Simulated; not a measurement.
# Tm2Te6, PBE: a self-consistent calculation at fixed positions

Program: an electronic-structure code (development build), plane waves with its own PAW datasets. The cell is a known structure type with other elements put in, at an estimated volume. It was generated, and needn't be a real material.

## Input

Lengths are in Å, energies in eV and positions fractional. Keys for the starting density, mixing and convergence are left out.

```yaml
crystal:
  lattice:
    - [4.2745075, 0.0, 0.0]
    - [2.13725375, -12.62954388, 0.0]
    - [0.0, 0.0, -4.27600673]
  atoms:
    - { symbol: Tm, position: [0.3298, 0.3404, 0.25], spin: 2.0 }
    - { symbol: Tm, position: [0.6702, 0.6596, 0.75], spin: -2.0 }
    - { symbol: Te, position: [0.20566, 0.58868, 0.25] }
    - { symbol: Te, position: [0.79434, 0.41132, 0.75] }
    - { symbol: Te, position: [0.92803, 0.14394, 0.25] }
    - { symbol: Te, position: [0.07197, 0.85606, 0.75] }
    - { symbol: Te, position: [0.42816, 0.14368, 0.75] }
    - { symbol: Te, position: [0.57184, 0.85632, 0.25] }
kpoints:
  mp_grid: { grid: [4, 2, 4], shift: [0.0, 0.0, 0.5] }
magnetization:
  spin_polarized: true
scf:
  occupations: { method: gaussian, width: 0.0271 }
hamiltonian:
  pseudopotentials: { kind: paw }
  xc: pbe
basis:
  ecutwfc: 420
```

## Result

- Free energy: -67709.0204 eV per cell, -8463.6275 eV per atom (its zero depends on the PAW datasets)
- Energy extrapolated to zero smearing: -67709.0154 eV per cell
- Valence electrons: 142
- k-points at the start of the run: 12
- Spin: collinear
- Total spin moment of the cell: about 0.0 μB

Electrons near each atom are the smooth valence density's integral over a sphere (radii in Å: Tm 1.40, Te 1.40). The spheres may overlap, only waves up to 11 Å⁻¹ are summed, and the values aren't ionic charges. The spin moments are the program's own, from other spheres that don't overlap.

| Atom | Electrons | Spin moment, μB |
|---|---|---|
| Tm 1 | 20.79 | 1.45 |
| Tm 2 | 20.79 | -1.46 |
| Te 3 | 14.20 | -0.03 |
| Te 4 | 14.20 | 0.02 |
| Te 5 | 14.06 | 0.01 |
| Te 6 | 14.06 | -0.01 |
| Te 7 | 14.05 | 0.00 |
| Te 8 | 14.05 | -0.01 |

Long-wave Fourier components of the smooth valence density, as its integral over the cell times exp(-iG·r), in electrons:

| h k l | d, Å | Re | Im |
|---|---|---|---|
| 0 1 0 | 12.630 | -12.1 | 0.00 |
| 0 2 0 | 6.315 | -18.0 | 0.00 |
| 1 0 0 | 4.215 | -11.1 | 0.00 |
| 1 1 0 | 4.215 | -11.1 | 0.00 |
| 0 3 0 | 4.210 | -3.93 | 0.00 |
| 0 1 1 | 4.050 | -18.2 | 0.00 |
| 0 1 -1 | 4.050 | 18.2 | 0.00 |
| 1 2 0 | 3.812 | 18.5 | 0.00 |
| 1 -1 0 | 3.812 | 18.5 | 0.00 |
| 0 2 1 | 3.541 | 11.8 | 0.00 |
| 0 2 -1 | 3.541 | -11.8 | 0.00 |
| 1 3 0 | 3.263 | 0.38 | 0.00 |
| 1 -2 0 | 3.263 | 0.38 | 0.00 |
| 0 4 0 | 3.157 | -67.2 | 0.00 |

This state isn't known to be the ground state. An open f shell has many self-consistent states, and a run often ends in a higher one.
